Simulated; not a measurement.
# Sn2Ni2Co2, r2SCAN: a self-consistent calculation at fixed positions

Program: an electronic-structure code (development build), plane waves with its own PAW datasets. The cell is strained, with displaced atoms. It was generated, and needn't be a real material.

## Input

Lengths are in Å, energies in eV and positions fractional. Keys for the starting density, mixing and convergence are left out.

```yaml
crystal:
  lattice:
    - [2.188782, 3.689415, -0.013607]
    - [-1.993648, 3.576754, 0.012216]
    - [-0.032642, -0.001015, 5.294602]
  atoms:
    - { symbol: Sn, position: [0.408388, 0.316653, 0.219009] }
    - { symbol: Sn, position: [0.790661, 0.607626, 0.697671] }
    - { symbol: Ni, position: [0.330679, 0.368185, 0.681585] }
    - { symbol: Ni, position: [0.728053, 0.698342, 0.158624] }
    - { symbol: Co, position: [0.985719, 0.978312, 0.983761] }
    - { symbol: Co, position: [0.979774, 0.016043, 0.465746] }
kpoints:
  mp_grid: { grid: [5, 5, 4], shift: [0.5, 0.5, 0.0] }
magnetization:
  spin_polarized: false
scf:
  occupations: { method: cold, width: 0.1519 }
  lower_state_search: "off"
hamiltonian:
  pseudopotentials: { kind: paw }
  xc: r2scan
basis:
  ecutwfc: 500
```

## Result

- Free energy: -34027.1338 eV per cell, -5671.1890 eV per atom (its zero depends on the PAW datasets)
- Energy extrapolated to zero smearing: -34027.1400 eV per cell
- Valence electrons: 98
- k-points at the start of the run: 51
- Spin: not polarised

Electrons near each atom are the smooth valence density's integral over a sphere (radii in Å: Sn 1.40, Ni 1.38, Co 1.39). The spheres may overlap, only waves up to 11 Å⁻¹ are summed, and the values aren't ionic charges.

| Atom | Electrons |
|---|---|
| Sn 1 | 12.76 |
| Sn 2 | 12.99 |
| Ni 3 | 18.36 |
| Ni 4 | 18.30 |
| Co 5 | 16.97 |
| Co 6 | 16.93 |

Long-wave Fourier components of the smooth valence density, as its integral over the cell times exp(-iG·r), in electrons:

| h k l | d, Å | Re | Im |
|---|---|---|---|
| 0 0 1 | 5.294 | 0.85 | -0.96 |
| 1 0 0 | 3.708 | 12.8 | 8.82 |
| 1 1 0 | 3.629 | 0.23 | 14.7 |
| 0 1 0 | 3.539 | 1.51 | 0.91 |
| 1 0 -1 | 3.053 | -10.7 | 5.65 |
| 1 0 1 | 3.022 | 10.7 | 11.4 |
| 1 1 1 | 2.994 | -7.70 | -3.15 |
| 1 1 -1 | 2.993 | 1.54 | -3.06 |
| 0 1 1 | 2.957 | 10.5 | 2.20 |
| 0 1 -1 | 2.928 | -4.42 | 19.9 |
| 0 0 2 | 2.647 | -3.80 | -21.4 |
| 1 0 -2 | 2.166 | 22.5 | -10.2 |
| 2 1 0 | 2.144 | 42.7 | -15.9 |
| 1 0 2 | 2.143 | 30.5 | 15.1 |

This state isn't known to be the ground state.
